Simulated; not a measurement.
# Be2Li2P2Au3Ga3Zn3, r2SCAN: a self-consistent calculation at fixed positions

Program: an electronic-structure code (development build), plane waves with its own PAW datasets. The cell is a stack of two films. It was generated, and needn't be a real material.

## Input

Lengths are in Å, energies in eV and positions fractional. Keys for the starting density, mixing and convergence are left out.

```yaml
crystal:
  lattice:
    - [6.539223, -0.006237, -0.071547]
    - [0.003256, -3.656121, -0.014713]
    - [-0.116459, 0.045879, 11.401279]
  atoms:
    - { symbol: Be, position: [0.838961, 0.265776, 0.100353] }
    - { symbol: Be, position: [0.882958, 0.820763, 0.247595] }
    - { symbol: Li, position: [0.516716, 0.257072, 0.229756] }
    - { symbol: Li, position: [0.158788, 0.805872, 0.057689] }
    - { symbol: P, position: [0.123804, 0.312207, 0.227819] }
    - { symbol: P, position: [0.619706, 0.851977, 0.083979] }
    - { symbol: Au, position: [0.704584, 0.163149, 0.902476] }
    - { symbol: Au, position: [0.229706, 0.604949, 0.660065] }
    - { symbol: Au, position: [0.736803, 0.61723, 0.466144] }
    - { symbol: Ga, position: [0.01121, 0.628993, 0.902259] }
    - { symbol: Ga, position: [0.567768, 0.699188, 0.704481] }
    - { symbol: Ga, position: [0.111918, 0.631495, 0.436769] }
    - { symbol: Zn, position: [0.367755, 0.08419, 0.873834] }
    - { symbol: Zn, position: [0.413551, 0.075302, 0.52169] }
    - { symbol: Zn, position: [0.917583, 0.123633, 0.629692] }
kpoints:
  mp_grid: { grid: [3, 5, 2], shift: [0.5, 0.5, 0.5] }
magnetization:
  spin_polarized: false
scf:
  occupations: { method: fermi_dirac }
  lower_state_search: "off"
hamiltonian:
  pseudopotentials: { kind: paw }
  xc: r2scan
basis:
  ecutwfc: 500
```

## Result

- Free energy: -62952.2533 eV per cell, -4196.8169 eV per atom (its zero depends on the PAW datasets)
- Energy extrapolated to zero smearing: -62952.1878 eV per cell
- Valence electrons: 152
- k-points at the start of the run: 15
- Spin: not polarised

Electrons near each atom are the smooth valence density's integral over a sphere (radii in Å: Be 1.31, Li 1.40, P 1.39, Au 1.40, Ga 1.40, Zn 1.40). The spheres may overlap, only waves up to 11 Å⁻¹ are summed, and the values aren't ionic charges.

| Atom | Electrons |
|---|---|
| Be 1 | 2.01 |
| Be 2 | 1.59 |
| Li 3 | 2.70 |
| Li 4 | 2.96 |
| P 5 | 4.44 |
| P 6 | 4.60 |
| Au 7 | 18.07 |
| Au 8 | 18.04 |
| Au 9 | 17.84 |
| Ga 10 | 11.90 |
| Ga 11 | 12.10 |
| Ga 12 | 11.97 |
| Zn 13 | 11.34 |
| Zn 14 | 11.14 |
| Zn 15 | 11.01 |

Long-wave Fourier components of the smooth valence density, as its integral over the cell times exp(-iG·r), in electrons:

| h k l | d, Å | Re | Im |
|---|---|---|---|
| 0 0 1 | 11.399 | -19.7 | 41.2 |
| 1 0 0 | 6.538 | -0.53 | 4.84 |
| 1 0 -1 | 5.724 | -5.71 | 15.5 |
| 0 0 2 | 5.699 | 22.0 | 9.33 |
| 1 0 1 | 5.620 | 1.35 | -0.18 |
| 1 0 -2 | 4.342 | 17.9 | 9.43 |
| 1 0 2 | 4.252 | -8.39 | 14.3 |
| 0 0 3 | 3.800 | -9.47 | 16.7 |
| 0 1 0 | 3.656 | -6.17 | 14.0 |
| 0 1 -1 | 3.490 | 19.5 | -22.3 |
| 0 1 1 | 3.473 | 14.3 | -14.1 |
| 1 0 -3 | 3.316 | 9.41 | -12.5 |
| 2 0 0 | 3.269 | -9.28 | -10.9 |
| 1 0 3 | 3.255 | 9.15 | -4.73 |

This state isn't known to be the ground state.
